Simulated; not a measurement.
# Pb2S2O2H2, r2SCAN: a self-consistent calculation at fixed positions

Program: an electronic-structure code (development build), plane waves with its own PAW datasets. The cell is a known structure type with other elements put in, at an estimated volume. It was generated, and needn't be a real material.

## Input

Lengths are in Å, energies in eV and positions fractional. Keys for the starting density, mixing and convergence are left out.

```yaml
crystal:
  lattice:
    - [0.0, 3.909091, 0.0]
    - [5.301082, -1.954545, 0.0]
    - [-2.070491, 1.954545, -6.275271]
  atoms:
    - { symbol: Pb, position: [0.1719, 0.103, 0.7592] }
    - { symbol: Pb, position: [0.8281, 0.897, 0.2408] }
    - { symbol: S, position: [0.4332, 0.6754, 0.809] }
    - { symbol: S, position: [0.5668, 0.3246, 0.191] }
    - { symbol: O, position: [0.198, 0.805, 0.409] }
    - { symbol: O, position: [0.802, 0.195, 0.591] }
    - { symbol: H, position: [0.108, 0.626, 0.41] }
    - { symbol: H, position: [0.892, 0.374, 0.59] }
kpoints:
  mp_grid: { grid: [5, 4, 3], shift: [0.0, 0.5, 0.0] }
magnetization:
  spin_polarized: false
scf:
  occupations: { method: gaussian, width: 0.0121 }
  lower_state_search: "off"
hamiltonian:
  pseudopotentials: { kind: paw }
  xc: r2scan
basis:
  ecutwfc: 500
```

## Result

- Free energy: -26821.8707 eV per cell, -3352.7338 eV per atom (its zero depends on the PAW datasets)
- Energy extrapolated to zero smearing: -26821.8704 eV per cell
- Valence electrons: 54
- k-points at the start of the run: 30
- Spin: not polarised

Electrons near each atom are the smooth valence density's integral over a sphere (radii in Å: Pb 1.40, S 1.32, O 0.95, H 0.66). The spheres may overlap, only waves up to 11 Å⁻¹ are summed, and the values aren't ionic charges.

| Atom | Electrons |
|---|---|
| Pb 1 | 11.82 |
| Pb 2 | 11.82 |
| S 3 | 5.08 |
| S 4 | 5.08 |
| O 5 | 5.88 |
| O 6 | 5.88 |
| H 7 | 1.09 |
| H 8 | 1.09 |

Long-wave Fourier components of the smooth valence density, as its integral over the cell times exp(-iG·r), in electrons:

| h k l | d, Å | Re | Im |
|---|---|---|---|
| 0 0 1 | 6.275 | -5.84 | 0.00 |
| 0 1 0 | 5.034 | 15.6 | 0.00 |
| 0 1 -1 | 4.713 | -13.9 | 0.00 |
| 1 -1 1 | 3.611 | 6.14 | 0.00 |
| 1 0 0 | 3.611 | 6.14 | 0.00 |
| 0 1 1 | 3.436 | 7.81 | 0.00 |
| 1 0 1 | 3.398 | 6.81 | 0.00 |
| 1 -1 0 | 3.398 | 6.81 | 0.00 |
| 0 1 -2 | 3.141 | 1.37 | 0.00 |
| 0 0 2 | 3.138 | -15.2 | 0.00 |
| 1 0 -1 | 2.917 | -13.9 | 0.00 |
| 1 -1 2 | 2.917 | -13.9 | 0.00 |
| 0 2 -1 | 2.639 | -13.0 | 0.00 |
| 1 1 0 | 2.620 | 9.29 | 0.00 |

This state isn't known to be the ground state.
